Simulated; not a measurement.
# Yb4Zn4Rh4, a composed functional: a self-consistent calculation at fixed positions

Program: an electronic-structure code (development build), plane waves with its own PAW datasets. The cell is a known structure type with other elements put in, at an estimated volume. It was generated, and needn't be a real material.

## Input

Lengths are in Å, energies in eV and positions fractional. Keys for the starting density, mixing and convergence are left out.

```yaml
crystal:
  lattice:
    - [7.284263, 0.0, 0.0]
    - [0.0, 4.237336, 0.0]
    - [0.0, 0.0, 8.493647]
  atoms:
    - { symbol: Yb, position: [0.03129, 0.25, 0.67482] }
    - { symbol: Yb, position: [0.46871, 0.75, 0.17482] }
    - { symbol: Yb, position: [0.53129, 0.25, 0.82518] }
    - { symbol: Yb, position: [0.96871, 0.75, 0.32518] }
    - { symbol: Zn, position: [0.1393, 0.25, 0.0612] }
    - { symbol: Zn, position: [0.3607, 0.75, 0.5612] }
    - { symbol: Zn, position: [0.6393, 0.25, 0.4388] }
    - { symbol: Zn, position: [0.8607, 0.75, 0.9388] }
    - { symbol: Rh, position: [0.26713, 0.25, 0.37288] }
    - { symbol: Rh, position: [0.23287, 0.75, 0.87288] }
    - { symbol: Rh, position: [0.76713, 0.25, 0.12712] }
    - { symbol: Rh, position: [0.73287, 0.75, 0.62712] }
kpoints:
  mp_grid: { grid: [3, 4, 2], shift: [0.0, 0.0, 0.0] }
magnetization:
  spin_polarized: false
scf:
  occupations: { method: fermi_dirac }
  lower_state_search: "off"
hamiltonian:
  pseudopotentials: { kind: paw }
  xc:
    exchange: { pbe: { weight: 1.0, kappa: 0.949, mu: 0.2673 } }
    correlation: lda
basis:
  ecutwfc: 420
```

## Result

- Free energy: -95250.2796 eV per cell, -7937.5233 eV per atom (its zero depends on the PAW datasets)
- Energy extrapolated to zero smearing: -95250.0110 eV per cell
- Valence electrons: 212
- k-points at the start of the run: 12
- Spin: not polarised

Electrons near each atom are the smooth valence density's integral over a sphere (radii in Å: Yb 1.40, Zn 1.40, Rh 1.40). The spheres may overlap, only waves up to 11 Å⁻¹ are summed, and the values aren't ionic charges.

| Atom | Electrons |
|---|---|
| Yb 1 | 22.01 |
| Yb 2 | 22.01 |
| Yb 3 | 22.01 |
| Yb 4 | 22.01 |
| Zn 5 | 11.19 |
| Zn 6 | 11.19 |
| Zn 7 | 11.19 |
| Zn 8 | 11.19 |
| Rh 9 | 16.20 |
| Rh 10 | 16.20 |
| Rh 11 | 16.20 |
| Rh 12 | 16.20 |

Long-wave Fourier components of the smooth valence density, as its integral over the cell times exp(-iG·r), in electrons:

| h k l | d, Å | Re | Im |
|---|---|---|---|
| 1 0 1 | 5.529 | -7.73 | 0.00 |
| 1 0 -1 | 5.529 | -7.73 | 0.00 |
| 0 0 2 | 4.247 | -18.5 | 0.00 |
| 0 1 1 | 3.792 | 15.2 | 0.00 |
| 0 1 -1 | 3.792 | -15.2 | 0.00 |
| 1 0 2 | 3.669 | 18.2 | 0.00 |
| 1 0 -2 | 3.669 | -18.2 | 0.00 |
| 2 0 0 | 3.642 | 11.8 | 0.00 |
| 1 1 1 | 3.363 | 13.4 | 0.00 |
| 1 1 -1 | 3.363 | 13.4 | 0.00 |
| 1 -1 1 | 3.363 | -13.4 | 0.00 |
| 1 -1 -1 | 3.363 | -13.4 | 0.00 |
| 2 0 1 | 3.347 | 17.8 | 0.00 |
| 2 0 -1 | 3.347 | -17.8 | 0.00 |

This state isn't known to be the ground state.
